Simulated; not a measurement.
# As2Na6Br8, PBE: a self-consistent calculation at fixed positions

Program: an electronic-structure code (development build), plane waves with its own PAW datasets. The cell is a known structure type with other elements put in, at an estimated volume. It was generated, and needn't be a real material.

## Input

Lengths are in Å, energies in eV and positions fractional. Keys for the starting density, mixing and convergence are left out.

```yaml
crystal:
  lattice:
    - [0.0, 5.902307, 4.090457]
    - [0.0, -5.902307, 4.090457]
    - [8.185278, 0.0, -4.090457]
  atoms:
    - { symbol: As, position: [0.13141, 0.13141, 0.26282] }
    - { symbol: As, position: [0.86859, 0.86859, 0.73718] }
    - { symbol: Na, position: [0.6145, 0.6145, 0.229] }
    - { symbol: Na, position: [0.3855, 0.3855, 0.771] }
    - { symbol: Na, position: [0.5, 0.0, 0.0] }
    - { symbol: Na, position: [0.0, 0.5, 0.0] }
    - { symbol: Na, position: [0.75, 0.25, 0.5] }
    - { symbol: Na, position: [0.25, 0.75, 0.5] }
    - { symbol: Br, position: [0.7508, 0.7508, 0.0] }
    - { symbol: Br, position: [0.2492, 0.2492, 0.0] }
    - { symbol: Br, position: [0.5, 0.5, 0.5] }
    - { symbol: Br, position: [0.0, 0.0, 0.5] }
    - { symbol: Br, position: [0.3446, 0.9154, 0.26] }
    - { symbol: Br, position: [0.6554, 0.0846, 0.74] }
    - { symbol: Br, position: [0.9154, 0.3446, 0.26] }
    - { symbol: Br, position: [0.0846, 0.6554, 0.74] }
kpoints:
  mp_grid: { grid: [3, 3, 3], shift: [0.0, 0.0, 0.5] }
magnetization:
  spin_polarized: false
scf:
  occupations: { method: fermi_dirac }
  lower_state_search: "off"
hamiltonian:
  pseudopotentials: { kind: paw }
  xc: pbe
basis:
  ecutwfc: 420
```

## Result

- Free energy: -40910.4088 eV per cell, -2556.9006 eV per atom (its zero depends on the PAW datasets)
- Energy extrapolated to zero smearing: -40910.4002 eV per cell
- Valence electrons: 140
- k-points at the start of the run: 8
- Spin: not polarised

Electrons near each atom are the smooth valence density's integral over a sphere (radii in Å: As 1.40, Na 1.40, Br 1.40). The spheres may overlap, only waves up to 11 Å⁻¹ are summed, and the values aren't ionic charges.

| Atom | Electrons |
|---|---|
| As 1 | 13.89 |
| As 2 | 13.89 |
| Na 3 | 8.26 |
| Na 4 | 8.26 |
| Na 5 | 8.23 |
| Na 6 | 8.23 |
| Na 7 | 8.28 |
| Na 8 | 8.28 |
| Br 9 | 6.13 |
| Br 10 | 6.13 |
| Br 11 | 6.08 |
| Br 12 | 6.08 |
| Br 13 | 6.16 |
| Br 14 | 6.16 |
| Br 15 | 6.16 |
| Br 16 | 6.16 |

Long-wave Fourier components of the smooth valence density, as its integral over the cell times exp(-iG·r), in electrons:

| h k l | d, Å | Re | Im |
|---|---|---|---|
| 0 0 1 | 8.185 | -1.56 | 0.00 |
| 0 1 0 | 6.220 | 9.56 | 0.00 |
| 0 1 -1 | 6.220 | 9.56 | 0.00 |
| 1 0 0 | 6.220 | 9.56 | 0.00 |
| 1 0 -1 | 6.220 | 9.56 | 0.00 |
| 1 -1 0 | 5.902 | 13.0 | 0.00 |
| 1 -1 1 | 4.787 | 1.29 | 0.00 |
| 1 -1 -1 | 4.787 | 1.29 | 0.00 |
| 0 1 1 | 4.237 | -13.7 | 0.00 |
| 0 1 -2 | 4.237 | -13.7 | 0.00 |
| 1 0 1 | 4.237 | -13.7 | 0.00 |
| 1 0 -2 | 4.237 | -13.7 | 0.00 |
| 0 0 2 | 4.093 | -7.72 | 0.00 |
| 1 1 -1 | 4.090 | 8.70 | 0.00 |

This state isn't known to be the ground state.
